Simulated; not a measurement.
# InP, LDA: a self-consistent calculation at fixed positions

Program: an electronic-structure code (development build), plane waves with its own PAW datasets. The cell is a known structure type with other elements put in, at an estimated volume. It was generated, and needn't be a real material.

## Input

Lengths are in Å, energies in eV and positions fractional. Keys for the starting density, mixing and convergence are left out.

```yaml
crystal:
  lattice:
    - [0.0, 3.841218, 0.0]
    - [3.841218, 0.0, 0.0]
    - [1.920609, 1.920609, -2.989452]
  atoms:
    - { symbol: In, position: [0.0, 0.0, 0.0] }
    - { symbol: P, position: [0.428, 0.428, 0.144] }
kpoints:
  mp_grid: { grid: [6, 6, 6], shift: [0.0, 0.0, 0.0] }
magnetization:
  spin_polarized: false
scf:
  occupations: { method: fermi_dirac, width: 0.0606 }
  lower_state_search: "off"
hamiltonian:
  pseudopotentials: { kind: paw }
  xc: lda
basis:
  ecutwfc: 420
```

## Result

- Free energy: -6183.1235 eV per cell, -3091.5617 eV per atom (its zero depends on the PAW datasets)
- Energy extrapolated to zero smearing: -6183.1200 eV per cell
- Valence electrons: 18
- k-points at the start of the run: 30
- Spin: not polarised

Electrons near each atom are the smooth valence density's integral over a sphere (radii in Å: In 1.40, P 1.39). The spheres may overlap, only waves up to 11 Å⁻¹ are summed, and the values aren't ionic charges.

| Atom | Electrons |
|---|---|
| In 1 | 11.47 |
| P 2 | 4.39 |

Long-wave Fourier components of the smooth valence density, as its integral over the cell times exp(-iG·r), in electrons:

| h k l | d, Å | Re | Im |
|---|---|---|---|
| 0 1 0 | 3.232 | 6.15 | -0.92 |
| 0 1 1 | 3.232 | 6.15 | 0.92 |
| 1 0 0 | 3.232 | 6.15 | -0.92 |
| 1 0 1 | 3.232 | 6.15 | 0.92 |
| 0 0 1 | 2.990 | 8.57 | -1.36 |
| 1 1 1 | 2.716 | 8.23 | 0.00 |
| 1 -1 0 | 2.716 | 8.23 | 0.00 |
| 1 1 0 | 2.010 | 4.96 | 0.23 |
| 1 1 2 | 2.010 | 4.96 | -0.23 |
| 1 -1 1 | 2.010 | 4.96 | -0.23 |
| 1 -1 -1 | 2.010 | 4.96 | 0.23 |
| 0 2 1 | 1.921 | 4.65 | 0.00 |
| 2 0 1 | 1.921 | 4.65 | 0.00 |
| 0 1 2 | 1.769 | 3.89 | -0.02 |

This state isn't known to be the ground state.
